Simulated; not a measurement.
# Hf2Zn4, r2SCAN: a self-consistent calculation at fixed positions

Program: an electronic-structure code (development build), plane waves with its own PAW datasets. The cell is strained, with displaced atoms. It was generated, and needn't be a real material.

## Input

Lengths are in Å, energies in eV and positions fractional. Keys for the starting density, mixing and convergence are left out.

```yaml
crystal:
  lattice:
    - [0.004128, 3.523728, 3.475413]
    - [3.645915, -0.061407, 3.540947]
    - [3.593786, 3.537134, -0.009279]
  atoms:
    - { symbol: Hf, position: [0.005114, 0.04497, 0.958236] }
    - { symbol: Hf, position: [0.245952, 0.265083, 0.243839] }
    - { symbol: Zn, position: [0.602297, 0.628802, 0.616116] }
    - { symbol: Zn, position: [0.148615, 0.59654, 0.599558] }
    - { symbol: Zn, position: [0.634996, 0.636887, 0.115332] }
    - { symbol: Zn, position: [0.597231, 0.152812, 0.671255] }
kpoints:
  mp_grid: { grid: [5, 4, 5], shift: [0.0, 0.0, 0.0] }
magnetization:
  spin_polarized: false
scf:
  occupations: { method: gaussian, width: 0.0103 }
  lower_state_search: "off"
hamiltonian:
  pseudopotentials: { kind: paw }
  xc: r2scan
basis:
  ecutwfc: 500
```

## Result

- Free energy: -44769.2112 eV per cell, -7461.5352 eV per atom (its zero depends on the PAW datasets)
- Energy extrapolated to zero smearing: -44769.2109 eV per cell
- Valence electrons: 100
- k-points at the start of the run: 51
- Spin: not polarised

Electrons near each atom are the smooth valence density's integral over a sphere (radii in Å: Hf 1.40, Zn 1.40). The spheres may overlap, only waves up to 11 Å⁻¹ are summed, and the values aren't ionic charges.

| Atom | Electrons |
|---|---|
| Hf 1 | 24.04 |
| Hf 2 | 24.02 |
| Zn 3 | 11.80 |
| Zn 4 | 11.83 |
| Zn 5 | 11.75 |
| Zn 6 | 11.87 |

Long-wave Fourier components of the smooth valence density, as its integral over the cell times exp(-iG·r), in electrons:

| h k l | d, Å | Re | Im |
|---|---|---|---|
| 0 1 0 | 4.184 | 2.27 | -14.3 |
| 0 0 1 | 4.104 | 8.14 | -0.83 |
| 1 1 1 | 4.088 | 5.26 | 8.40 |
| 1 0 0 | 4.081 | 4.59 | -10.3 |
| 0 1 1 | 3.617 | 7.77 | 0.25 |
| 1 0 1 | 3.560 | 0.18 | 3.41 |
| 1 1 0 | 3.512 | -1.37 | -4.45 |
| 1 -1 0 | 2.554 | 30.9 | 6.88 |
| 1 2 1 | 2.539 | 29.9 | -3.05 |
| 0 1 -1 | 2.527 | 28.2 | -10.3 |
| 1 1 2 | 2.521 | 28.5 | 0.14 |
| 1 0 -1 | 2.500 | 29.1 | 2.68 |
| 2 1 1 | 2.474 | 30.1 | -5.94 |
| 0 2 1 | 2.194 | 23.0 | 17.3 |

This state isn't known to be the ground state.
